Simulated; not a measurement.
# Pd3ErBGd4Se4, a composed functional +U: a self-consistent calculation at fixed positions

Program: an electronic-structure code (development build), plane waves with its own PAW datasets. The cell is a stack of two films. It was generated, and needn't be a real material.

## Input

Lengths are in Å, energies in eV and positions fractional. Keys for the starting density, mixing and convergence are left out.

```yaml
crystal:
  lattice:
    - [4.238984, -0.004207, -0.015779]
    - [-0.004207, 4.27003, 0.01657]
    - [-0.06116, 0.064224, 16.436851]
  atoms:
    - { symbol: Pd, position: [0.880525, 0.927523, 0.193756] }
    - { symbol: Pd, position: [0.330536, 0.421843, 0.194515] }
    - { symbol: Pd, position: [0.830407, 0.428557, 0.069214] }
    - { symbol: Er, position: [0.343253, 0.922083, 0.068081] }
    - { symbol: B, position: [0.856445, 0.410748, 0.194776] }
    - { symbol: Gd, position: [0.966942, 0.675548, 0.36004] }
    - { symbol: Gd, position: [0.466121, 0.142208, 0.539933] }
    - { symbol: Gd, position: [0.945402, 0.650355, 0.717967] }
    - { symbol: Gd, position: [0.461309, 0.159392, 0.898956] }
    - { symbol: Se, position: [0.459189, 0.15534, 0.359763] }
    - { symbol: Se, position: [0.962863, 0.666967, 0.541504] }
    - { symbol: Se, position: [0.443049, 0.123507, 0.719694] }
    - { symbol: Se, position: [0.953159, 0.650513, 0.897502] }
kpoints:
  mp_grid: { grid: [4, 4, 2], shift: [0.5, 0.0, 0.5] }
magnetization:
  spin_polarized: false
scf:
  occupations: { method: cold, width: 0.0328 }
hamiltonian:
  pseudopotentials: { kind: paw }
  xc: { exchange: slater, correlation: pbe }
  hubbard:
    projectors: all-electron-ortho-atomic
    sites:
      - { species: Er, l: f, u_eff: 6.85 }
      - { species: Gd, l: f, u_eff: 4.53 }
basis:
  ecutwfc: 420
```

## Result

- Free energy: -89876.5345 eV per cell, -6913.5796 eV per atom (its zero depends on the PAW datasets)
- Energy extrapolated to zero smearing: -89876.5347 eV per cell
- Valence electrons: 215
- k-points at the start of the run: 16
- Spin: not polarised

Electrons near each atom are the smooth valence density's integral over a sphere (radii in Å: Pd 1.40, Er 1.40, B 1.15, Gd 1.40, Se 1.40). The spheres may overlap, only waves up to 11 Å⁻¹ are summed, and the values aren't ionic charges.

| Atom | Electrons |
|---|---|
| Pd 1 | 17.40 |
| Pd 2 | 17.39 |
| Pd 3 | 17.32 |
| Er 4 | 20.15 |
| B 5 | 3.08 |
| Gd 6 | 15.86 |
| Gd 7 | 15.88 |
| Gd 8 | 15.89 |
| Gd 9 | 15.91 |
| Se 10 | 15.01 |
| Se 11 | 15.09 |
| Se 12 | 15.08 |
| Se 13 | 15.01 |

Eigenvalues of the Hubbard occupation matrices (for one spin):

- Er 4 4f: 0.00 0.99 0.99 0.99 1.00 1.00 1.00
- Gd 6 4f: 0.00 0.00 0.00 0.94 0.96 0.98 0.98
- Gd 7 4f: 0.00 0.00 0.00 0.95 0.97 0.98 0.98
- Gd 8 4f: 0.00 0.00 0.00 0.96 0.97 0.98 0.98
- Gd 9 4f: 0.00 0.00 0.00 0.96 0.97 0.98 0.98

Long-wave Fourier components of the smooth valence density, as its integral over the cell times exp(-iG·r), in electrons:

| h k l | d, Å | Re | Im |
|---|---|---|---|
| 0 0 1 | 16.436 | 15.6 | -17.1 |
| 0 0 2 | 8.218 | -2.03 | -18.3 |
| 0 0 3 | 5.479 | -8.97 | -7.38 |
| 0 1 0 | 4.270 | 5.35 | 3.52 |
| 1 0 0 | 4.239 | 1.98 | -3.12 |
| 0 1 1 | 4.141 | -2.64 | -0.34 |
| 0 1 -1 | 4.125 | 0.17 | -2.15 |
| 1 0 -1 | 4.112 | 1.32 | 1.77 |
| 0 0 4 | 4.109 | -13.7 | -0.49 |
| 1 0 1 | 4.097 | -4.12 | -5.08 |
| 0 1 2 | 3.801 | 4.08 | 0.01 |
| 1 0 -2 | 3.779 | -3.81 | 1.52 |
| 0 1 -2 | 3.777 | 0.97 | 2.78 |
| 1 0 2 | 3.756 | -7.71 | -1.22 |

This state isn't known to be the ground state.
